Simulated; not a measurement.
# OBiCa3, PBE: a self-consistent calculation at fixed positions

Program: an electronic-structure code (development build), plane waves with its own PAW datasets. The cell is a known structure type with other elements put in, at an estimated volume. It was generated, and needn't be a real material.

## Input

Lengths are in Å, energies in eV and positions fractional. Keys for the starting density, mixing and convergence are left out.

```yaml
crystal:
  lattice:
    - [4.856065, 0.0, 0.0]
    - [0.0, 4.856065, 0.0]
    - [0.0, 0.0, 4.856065]
  atoms:
    - { symbol: O, position: [0.5, 0.5, 0.5] }
    - { symbol: Bi, position: [0.0, 0.0, 0.0] }
    - { symbol: Ca, position: [0.0, 0.5, 0.5] }
    - { symbol: Ca, position: [0.5, 0.0, 0.5] }
    - { symbol: Ca, position: [0.5, 0.5, 0.0] }
kpoints:
  mp_grid: { grid: [4, 4, 4], shift: [0.5, 0.5, 0.5] }
magnetization:
  spin_polarized: false
scf:
  occupations: { method: fermi_dirac, width: 0.0871 }
  lower_state_search: "off"
hamiltonian:
  pseudopotentials: { kind: paw }
  xc: pbe
basis:
  ecutwfc: 420
```

## Result

- Free energy: -18419.7310 eV per cell, -3683.9462 eV per atom (its zero depends on the PAW datasets)
- Energy extrapolated to zero smearing: -18419.6877 eV per cell
- Valence electrons: 51
- k-points at the start of the run: 4
- Spin: not polarised

Electrons near each atom are the smooth valence density's integral over a sphere (radii in Å: O 0.95, Bi 1.40, Ca 1.40). The spheres may overlap, only waves up to 11 Å⁻¹ are summed, and the values aren't ionic charges.

| Atom | Electrons |
|---|---|
| O 1 | 5.63 |
| Bi 2 | 12.99 |
| Ca 3 | 8.54 |
| Ca 4 | 8.54 |
| Ca 5 | 8.54 |

Long-wave Fourier components of the smooth valence density, as its integral over the cell times exp(-iG·r), in electrons:

| h k l | d, Å | Re | Im |
|---|---|---|---|
| 0 0 1 | 4.856 | -1.51 | 0.00 |
| 0 1 0 | 4.856 | -1.51 | 0.00 |
| 1 0 0 | 4.856 | -1.51 | 0.00 |
| 0 1 1 | 3.434 | 7.73 | 0.00 |
| 0 1 -1 | 3.434 | 7.73 | 0.00 |
| 1 0 1 | 3.434 | 7.73 | 0.00 |
| 1 0 -1 | 3.434 | 7.73 | 0.00 |
| 1 1 0 | 3.434 | 7.73 | 0.00 |
| 1 -1 0 | 3.434 | 7.73 | 0.00 |
| 1 1 1 | 2.804 | 18.8 | 0.00 |
| 1 1 -1 | 2.804 | 18.8 | 0.00 |
| 1 -1 1 | 2.804 | 18.8 | 0.00 |
| 1 -1 -1 | 2.804 | 18.8 | 0.00 |
| 0 0 2 | 2.428 | 23.7 | 0.00 |

This state isn't known to be the ground state.
